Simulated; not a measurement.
# Ba2Re2Zn2, HSE06: a self-consistent calculation at fixed positions

Program: an electronic-structure code (development build), plane waves with its own PAW datasets. The cell is a known structure type with other elements put in, at an estimated volume. It was generated, and needn't be a real material.

## Input

Lengths are in Å, energies in eV and positions fractional. Keys for the starting density, mixing and convergence are left out.

```yaml
crystal:
  lattice:
    - [2.184618, 3.783865, 0.0]
    - [-2.184618, 3.783865, 0.0]
    - [0.0, 0.0, 9.643789]
  atoms:
    - { symbol: Ba, position: [0.0, 0.0, 0.0] }
    - { symbol: Ba, position: [0.0, 0.0, 0.5] }
    - { symbol: Re, position: [0.3333, 0.3334, 0.25] }
    - { symbol: Re, position: [0.6666, 0.6667, 0.75] }
    - { symbol: Zn, position: [0.3333, 0.3334, 0.75] }
    - { symbol: Zn, position: [0.6666, 0.6667, 0.25] }
kpoints:
  mp_grid: { grid: [3, 3, 1], shift: [0, 0, 0] }
magnetization:
  spin_polarized: false
scf:
  occupations: { method: cold, width: 0.1276 }
hamiltonian:
  pseudopotentials: { kind: paw }
  xc: hse06
basis:
  ecutwfc: 420
```

## Result

The hybrid ran on the mesh above. Its free energy and density were then corrected to a 5×5×2 mesh, by adding the change that a PBE run showed between the two meshes.

- Free energy: -40277.9357 eV per cell, -6712.9893 eV per atom (its zero depends on the PAW datasets)
- Valence electrons: 74
- k-points at the start of the run: 4
- Spin: not polarised

Electrons near each atom are the smooth valence density's integral over a sphere (radii in Å: Ba 1.40, Re 1.40, Zn 1.40). The spheres may overlap, only waves up to 11 Å⁻¹ are summed, and the values aren't ionic charges.

| Atom | Electrons |
|---|---|
| Ba 1 | 7.40 |
| Ba 2 | 7.40 |
| Re 3 | 13.49 |
| Re 4 | 13.49 |
| Zn 5 | 11.58 |
| Zn 6 | 11.58 |

Long-wave Fourier components of the smooth valence density, as its integral over the cell times exp(-iG·r), in electrons:

| h k l | d, Å | Re | Im |
|---|---|---|---|
| 0 0 2 | 4.822 | -31.6 | 0.00 |
| 0 1 0 | 3.784 | -9.82 | 0.01 |
| 1 0 0 | 3.784 | -9.82 | -0.01 |
| 1 1 0 | 3.784 | -9.82 | 0.00 |
| 0 1 1 | 3.522 | -0.71 | 0.00 |
| 0 1 -1 | 3.522 | 0.71 | 0.00 |
| 1 0 1 | 3.522 | -0.71 | 0.00 |
| 1 0 -1 | 3.522 | 0.71 | 0.00 |
| 1 1 1 | 3.522 | 0.72 | 0.00 |
| 1 1 -1 | 3.522 | -0.72 | 0.00 |
| 0 1 2 | 2.977 | 23.2 | -0.01 |
| 0 1 -2 | 2.977 | 23.2 | -0.01 |
| 1 0 2 | 2.977 | 23.2 | 0.01 |
| 1 0 -2 | 2.977 | 23.2 | 0.01 |

This state isn't known to be the ground state.
